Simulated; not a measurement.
# Ba2Ti2O6, PBE +U: a self-consistent calculation at fixed positions

Program: an electronic-structure code (development build), plane waves with its own PAW datasets. The cell matches entry 1513252 of the Crystallography Open Database, at 1.026 times its volume per atom.

## Input

Lengths are in Å, energies in eV and positions fractional. Keys for the starting density, mixing and convergence are left out.

```yaml
crystal:
  lattice:
    - [4.02480447, 4.02480447, 0.0]
    - [0.0, 4.02480447, 4.07594032]
    - [4.02480447, 0.0, 4.07594032]
  atoms:
    - { symbol: Ba, position: [0.0, 0.0, 0.0] }
    - { symbol: Ba, position: [0.5, 0.5, 0.5] }
    - { symbol: Ti, position: [0.262, 0.238, 0.238], spin: 1.0 }
    - { symbol: Ti, position: [0.762, 0.738, 0.738], spin: 1.0 }
    - { symbol: O, position: [0.4785, 0.0215, 0.0215] }
    - { symbol: O, position: [0.9785, 0.5215, 0.5215] }
    - { symbol: O, position: [0.4835, 0.0165, 0.5165] }
    - { symbol: O, position: [0.9835, 0.5165, 0.0165] }
    - { symbol: O, position: [0.4835, 0.5165, 0.0165] }
    - { symbol: O, position: [0.9835, 0.0165, 0.5165] }
kpoints:
  mp_grid: { grid: [4, 4, 4], shift: [0.0, 0.0, 0.0] }
magnetization:
  spin_polarized: true
scf:
  occupations: { method: fermi_dirac }
  lower_state_search: "off"
hamiltonian:
  pseudopotentials: { kind: paw }
  xc: pbe
  hubbard:
    projectors: all-electron-ortho-atomic
    sites: [{ species: Ti, l: d, u_eff: 3.28 }]
basis:
  ecutwfc: 420
```

## Result

- Free energy: -20313.3561 eV per cell, -2031.3356 eV per atom (its zero depends on the PAW datasets)
- Energy extrapolated to zero smearing: -20313.3561 eV per cell
- Valence electrons: 80
- k-points at the start of the run: 13
- Spin: collinear, with every site's spin moment under 0.01 μB

Electrons near each atom are the smooth valence density's integral over a sphere (radii in Å: Ba 1.40, Ti 1.40, O 0.95). The spheres may overlap, only waves up to 11 Å⁻¹ are summed, and the values aren't ionic charges.

| Atom | Electrons |
|---|---|
| Ba 1 | 7.44 |
| Ba 2 | 7.44 |
| Ti 3 | 11.79 |
| Ti 4 | 11.79 |
| O 5 | 5.75 |
| O 6 | 5.75 |
| O 7 | 5.71 |
| O 8 | 5.71 |
| O 9 | 5.71 |
| O 10 | 5.71 |

Long-wave Fourier components of the smooth valence density, as its integral over the cell times exp(-iG·r), in electrons:

| h k l | d, Å | Re | Im |
|---|---|---|---|
| 0 1 1 | 4.076 | -16.8 | -1.13 |
| 1 0 1 | 4.025 | -16.9 | 0.00 |
| 1 1 0 | 4.025 | -16.9 | 0.00 |
| 1 0 -1 | 2.864 | 11.4 | -4.50 |
| 1 1 2 | 2.864 | 11.4 | 4.50 |
| 1 2 1 | 2.864 | 11.4 | 4.50 |
| 1 -1 0 | 2.864 | 11.4 | -4.50 |
| 0 1 -1 | 2.846 | 11.0 | 0.00 |
| 2 1 1 | 2.846 | 11.0 | 0.00 |
| 0 0 2 | 2.333 | 13.9 | -6.80 |
| 0 2 0 | 2.333 | 13.9 | -6.80 |
| 2 0 0 | 2.333 | 13.9 | 6.80 |
| 2 2 2 | 2.333 | 13.9 | -6.80 |
| 0 2 2 | 2.038 | 28.1 | -5.45 |

This state isn't known to be the ground state.
